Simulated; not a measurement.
# NaCd4As3, a composed functional: a self-consistent calculation at fixed positions

Program: an electronic-structure code (development build), plane waves with its own PAW datasets. The cell is strained, with displaced atoms. It was generated, and needn't be a real material.

## Input

Lengths are in Å, energies in eV and positions fractional. Keys for the starting density, mixing and convergence are left out.

```yaml
crystal:
  lattice:
    - [2.251252, 3.967107, -0.017387]
    - [-2.301097, 3.995886, -0.000181]
    - [-0.026751, -2.679894, 11.592481]
  atoms:
    - { symbol: Na, position: [0.522944, 0.532786, 0.522172] }
    - { symbol: Cd, position: [0.075893, 0.115592, 0.298167] }
    - { symbol: Cd, position: [0.910162, 0.926165, 0.735495] }
    - { symbol: Cd, position: [0.341108, 0.247319, 0.918444] }
    - { symbol: Cd, position: [0.574019, 0.763356, 0.08948] }
    - { symbol: As, position: [0.182079, 0.2366, 0.644877] }
    - { symbol: As, position: [0.936537, 0.733298, 0.332488] }
    - { symbol: As, position: [0.03322, 0.983615, 0.024418] }
kpoints:
  mp_grid: { grid: [5, 5, 2], shift: [0.0, 0.5, 0.5] }
magnetization:
  spin_polarized: false
scf:
  occupations: { method: methfessel_paxton, width: 0.028 }
  lower_state_search: "off"
hamiltonian:
  pseudopotentials: { kind: paw }
  xc: { exchange: { slater: 0.64, rpw86: 0.36 }, correlation: pbe }
basis:
  ecutwfc: 420
```

## Result

- Free energy: -48438.3766 eV per cell, -6054.7971 eV per atom (its zero depends on the PAW datasets)
- Energy extrapolated to zero smearing: -48438.3767 eV per cell
- Valence electrons: 134
- k-points at the start of the run: 25
- Spin: not polarised

Electrons near each atom are the smooth valence density's integral over a sphere (radii in Å: Na 1.40, Cd 1.40, As 1.40). The spheres may overlap, only waves up to 11 Å⁻¹ are summed, and the values aren't ionic charges.

| Atom | Electrons |
|---|---|
| Na 1 | 8.26 |
| Cd 2 | 18.87 |
| Cd 3 | 18.61 |
| Cd 4 | 18.61 |
| Cd 5 | 18.92 |
| As 6 | 13.85 |
| As 7 | 14.12 |
| As 8 | 14.23 |

Long-wave Fourier components of the smooth valence density, as its integral over the cell times exp(-iG·r), in electrons:

| h k l | d, Å | Re | Im |
|---|---|---|---|
| 0 0 1 | 11.586 | 15.3 | -2.17 |
| 0 0 2 | 5.793 | -4.91 | -1.66 |
| 1 1 -1 | 3.957 | 17.6 | 2.13 |
| 0 1 0 | 3.950 | 31.4 | -0.69 |
| 1 0 0 | 3.902 | 24.4 | -12.4 |
| 1 1 0 | 3.877 | -5.07 | -5.38 |
| 0 1 -1 | 3.870 | -3.23 | 1.78 |
| 0 0 3 | 3.862 | 41.1 | -2.64 |
| 1 0 -1 | 3.841 | -20.8 | 1.72 |
| 1 1 -2 | 3.626 | 23.1 | -7.10 |
| 0 1 1 | 3.620 | 32.3 | 4.10 |
| 1 0 1 | 3.570 | -7.05 | -8.10 |
| 1 1 1 | 3.448 | -29.8 | -4.37 |
| 0 1 -2 | 3.443 | -30.0 | 0.16 |

This state isn't known to be the ground state.
